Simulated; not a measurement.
# Cu2P2Li4, PBE: a self-consistent calculation at fixed positions

Program: an electronic-structure code (development build), plane waves with its own PAW datasets. The cell is a slab in vacuum. It was generated, and needn't be a real material.

## Input

Lengths are in Å, energies in eV and positions fractional. Keys for the starting density, mixing and convergence are left out.

```yaml
crystal:
  lattice:
    - [7.984655, 0.0, 0.0]
    - [-0.030551, -3.871007, 0.0]
    - [0.0, 0.0, 10.456679]
  atoms:
    - { symbol: Cu, position: [0.258157, 0.796809, 0.167217] }
    - { symbol: Cu, position: [0.751169, 0.758067, 0.160794] }
    - { symbol: P, position: [0.24493, 0.282042, 0.059296] }
    - { symbol: P, position: [0.765336, 0.306436, 0.268146] }
    - { symbol: Li, position: [0.586078, 0.236751, 0.054022] }
    - { symbol: Li, position: [0.091344, 0.299975, 0.271659] }
    - { symbol: Li, position: [0.922512, 0.306666, 0.053787] }
    - { symbol: Li, position: [0.436214, 0.266328, 0.270868] }
kpoints:
  mp_grid: { grid: [3, 5, 1], shift: [0.5, 0.5, 0.0] }
magnetization:
  spin_polarized: false
scf:
  occupations: { method: fermi_dirac }
  lower_state_search: "off"
hamiltonian:
  pseudopotentials: { kind: paw }
  xc: pbe
basis:
  ecutwfc: 420
```

## Result

- Free energy: -15580.4233 eV per cell, -1947.5529 eV per atom (its zero depends on the PAW datasets)
- Energy extrapolated to zero smearing: -15580.3778 eV per cell
- Valence electrons: 60
- k-points at the start of the run: 8
- Spin: not polarised

Electrons near each atom are the smooth valence density's integral over a sphere (radii in Å: Cu 1.40, P 1.39, Li 1.40). The spheres may overlap, only waves up to 11 Å⁻¹ are summed, and the values aren't ionic charges.

| Atom | Electrons |
|---|---|
| Cu 1 | 18.67 |
| Cu 2 | 18.72 |
| P 3 | 4.53 |
| P 4 | 4.62 |
| Li 5 | 2.63 |
| Li 6 | 2.71 |
| Li 7 | 2.69 |
| Li 8 | 2.63 |

Long-wave Fourier components of the smooth valence density, as the integral over the cell of the density times exp(-iG·r), in electrons:

| h k l | d, Å | Re | Im |
|---|---|---|---|
| 0 0 1 | 10.457 | 27.5 | -45.7 |
| 1 0 0 | 7.984 | -0.37 | 0.14 |
| 1 0 1 | 6.346 | 0.61 | -0.82 |
| 1 0 -1 | 6.346 | -1.08 | -1.64 |
| 0 0 2 | 5.228 | -18.2 | -34.2 |
| 1 0 2 | 4.374 | 0.08 | 0.01 |
| 1 0 -2 | 4.374 | 0.66 | -1.07 |
| 2 0 0 | 3.992 | -33.5 | 1.74 |
| 0 1 0 | 3.871 | 2.50 | 18.0 |
| 2 0 1 | 3.730 | -15.1 | 28.4 |
| 2 0 -1 | 3.730 | -18.3 | -27.0 |
| 0 1 1 | 3.630 | 19.6 | 7.99 |
| 0 1 -1 | 3.630 | -15.8 | 13.0 |
| 1 -1 0 | 3.494 | -0.68 | -3.25 |

This state isn't known to be the ground state.
